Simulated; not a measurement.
# Zr2C2, a composed functional: a self-consistent calculation at fixed positions

Program: an electronic-structure code (development build), plane waves with its own PAW datasets. The cell is strained, with displaced atoms. It was generated, and needn't be a real material.

## Input

Lengths are in Å, energies in eV and positions fractional. Keys for the starting density, mixing and convergence are left out.

```yaml
crystal:
  lattice:
    - [-2.377284, 0.000897, 2.373969]
    - [2.376478, 0.000303, 2.373164]
    - [-0.000594, 4.756334, 0.0012]
  atoms:
    - { symbol: Zr, position: [0.030126, 0.001431, 0.04294] }
    - { symbol: Zr, position: [0.47794, 0.490492, 0.483843] }
    - { symbol: C, position: [0.043741, 0.050461, 0.48314] }
    - { symbol: C, position: [0.471685, 0.536864, 0.012725] }
kpoints:
  mp_grid: { grid: [5, 5, 4], shift: [0.0, 0.0, 0.5] }
magnetization:
  spin_polarized: false
scf:
  occupations: { method: fermi_dirac }
  lower_state_search: "off"
hamiltonian:
  pseudopotentials: { kind: paw }
  xc: { exchange: r2scan, correlation: pbesol }
basis:
  ecutwfc: 500
```

## Result

- Free energy: -8912.5131 eV per cell, -2228.1283 eV per atom (its zero depends on the PAW datasets)
- Energy extrapolated to zero smearing: -8912.5091 eV per cell
- Valence electrons: 32
- k-points at the start of the run: 50
- Spin: not polarised

Electrons near each atom are the smooth valence density's integral over a sphere (radii in Å: Zr 1.40, C 1.06). The spheres may overlap, only waves up to 11 Å⁻¹ are summed, and the values aren't ionic charges.

| Atom | Electrons |
|---|---|
| Zr 1 | 10.32 |
| Zr 2 | 10.28 |
| C 3 | 3.99 |
| C 4 | 3.91 |

Long-wave Fourier components of the smooth valence density, as its integral over the cell times exp(-iG·r), in electrons:

| h k l | d, Å | Re | Im |
|---|---|---|---|
| 0 0 1 | 4.756 | -0.25 | -3.90 |
| 1 0 0 | 3.360 | -0.11 | -3.51 |
| 0 1 0 | 3.358 | -0.04 | -0.70 |
| 1 0 1 | 2.745 | 5.44 | -0.94 |
| 0 1 1 | 2.744 | 5.99 | 0.57 |
| 1 0 -1 | 2.743 | 6.32 | 0.90 |
| 0 1 -1 | 2.743 | 6.14 | 2.45 |
| 0 0 2 | 2.378 | 11.5 | -1.21 |
| 1 -1 0 | 2.377 | 12.0 | 0.42 |
| 1 1 0 | 2.374 | 11.7 | -1.17 |
| 1 -1 1 | 2.126 | -0.41 | -1.94 |
| 1 -1 -1 | 2.126 | -0.27 | 1.24 |
| 1 1 1 | 2.124 | -0.04 | -2.14 |
| 1 1 -1 | 2.123 | 0.39 | 0.97 |

This state isn't known to be the ground state.
